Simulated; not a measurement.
# F12Yb4, PBE: a self-consistent calculation at fixed positions

Program: an electronic-structure code (development build), plane waves with its own PAW datasets. The cell is a slab in vacuum. It was generated, and needn't be a real material.

## Input

Lengths are in Å, energies in eV and positions fractional. Keys for the starting density, mixing and convergence are left out.

```yaml
crystal:
  lattice:
    - [6.663811, 0.0, 0.0]
    - [0.299765, -6.11568, 0.0]
    - [0.0, 0.0, 16.939987]
  atoms:
    - { symbol: F, position: [0.245853, 0.023766, 0.170598] }
    - { symbol: F, position: [0.743461, 0.474677, 0.042518] }
    - { symbol: F, position: [0.246668, 0.526766, 0.08971] }
    - { symbol: F, position: [0.755795, 0.966873, 0.222661] }
    - { symbol: F, position: [0.064673, 0.165955, 0.03007] }
    - { symbol: F, position: [0.930056, 0.335597, 0.160207] }
    - { symbol: F, position: [0.434828, 0.660957, 0.229811] }
    - { symbol: F, position: [0.563301, 0.831304, 0.100067] }
    - { symbol: F, position: [0.942838, 0.836567, 0.10008] }
    - { symbol: F, position: [0.062444, 0.663501, 0.231238] }
    - { symbol: F, position: [0.564221, 0.33752, 0.156918] }
    - { symbol: F, position: [0.439052, 0.168825, 0.030787] }
    - { symbol: Yb, position: [0.251461, 0.363204, 0.209602] }
    - { symbol: Yb, position: [0.75264, 0.124096, 0.078361] }
    - { symbol: Yb, position: [0.249399, 0.868843, 0.049676] }
    - { symbol: Yb, position: [0.747548, 0.623031, 0.182165] }
kpoints:
  mp_grid: { grid: [3, 3, 1], shift: [0.5, 0.0, 0.0] }
magnetization:
  spin_polarized: false
scf:
  occupations: { method: fermi_dirac }
  lower_state_search: "off"
hamiltonian:
  pseudopotentials: { kind: paw }
  xc: pbe
basis:
  ecutwfc: 420
```

## Result

- Free energy: -64898.6806 eV per cell, -4056.1675 eV per atom (its zero depends on the PAW datasets)
- Energy extrapolated to zero smearing: -64898.0393 eV per cell
- Valence electrons: 180
- k-points at the start of the run: 5
- Spin: not polarised

Electrons near each atom are the smooth valence density's integral over a sphere (radii in Å: F 0.96, Yb 1.40). The spheres may overlap, only waves up to 11 Å⁻¹ are summed, and the values aren't ionic charges.

| Atom | Electrons |
|---|---|
| F 1 | 6.71 |
| F 2 | 6.65 |
| F 3 | 6.70 |
| F 4 | 6.65 |
| F 5 | 6.71 |
| F 6 | 6.77 |
| F 7 | 6.70 |
| F 8 | 6.76 |
| F 9 | 6.77 |
| F 10 | 6.70 |
| F 11 | 6.77 |
| F 12 | 6.69 |
| Yb 13 | 21.94 |
| Yb 14 | 22.02 |
| Yb 15 | 21.97 |
| Yb 16 | 22.04 |

Long-wave Fourier components of the smooth valence density, as its integral over the cell times exp(-iG·r), in electrons:

| h k l | d, Å | Re | Im |
|---|---|---|---|
| 0 0 1 | 16.940 | 110 | -118 |
| 0 0 2 | 8.470 | -7.06 | -111 |
| 1 0 0 | 6.656 | 0.18 | 0.15 |
| 1 0 1 | 6.195 | 2.52 | 1.79 |
| 1 0 -1 | 6.195 | -2.57 | 2.13 |
| 0 1 0 | 6.116 | -0.16 | -0.24 |
| 0 1 1 | 5.752 | 19.5 | 11.9 |
| 0 1 -1 | 5.752 | 13.2 | -19.6 |
| 0 0 3 | 5.647 | -37.0 | -31.1 |
| 1 0 2 | 5.233 | 10.7 | -1.01 |
| 1 0 -2 | 5.233 | -11.0 | -1.14 |
| 0 1 2 | 4.958 | 38.2 | -8.60 |
| 0 1 -2 | 4.958 | 40.0 | -4.64 |
| 1 1 0 | 4.617 | 1.40 | -0.78 |

This state isn't known to be the ground state.
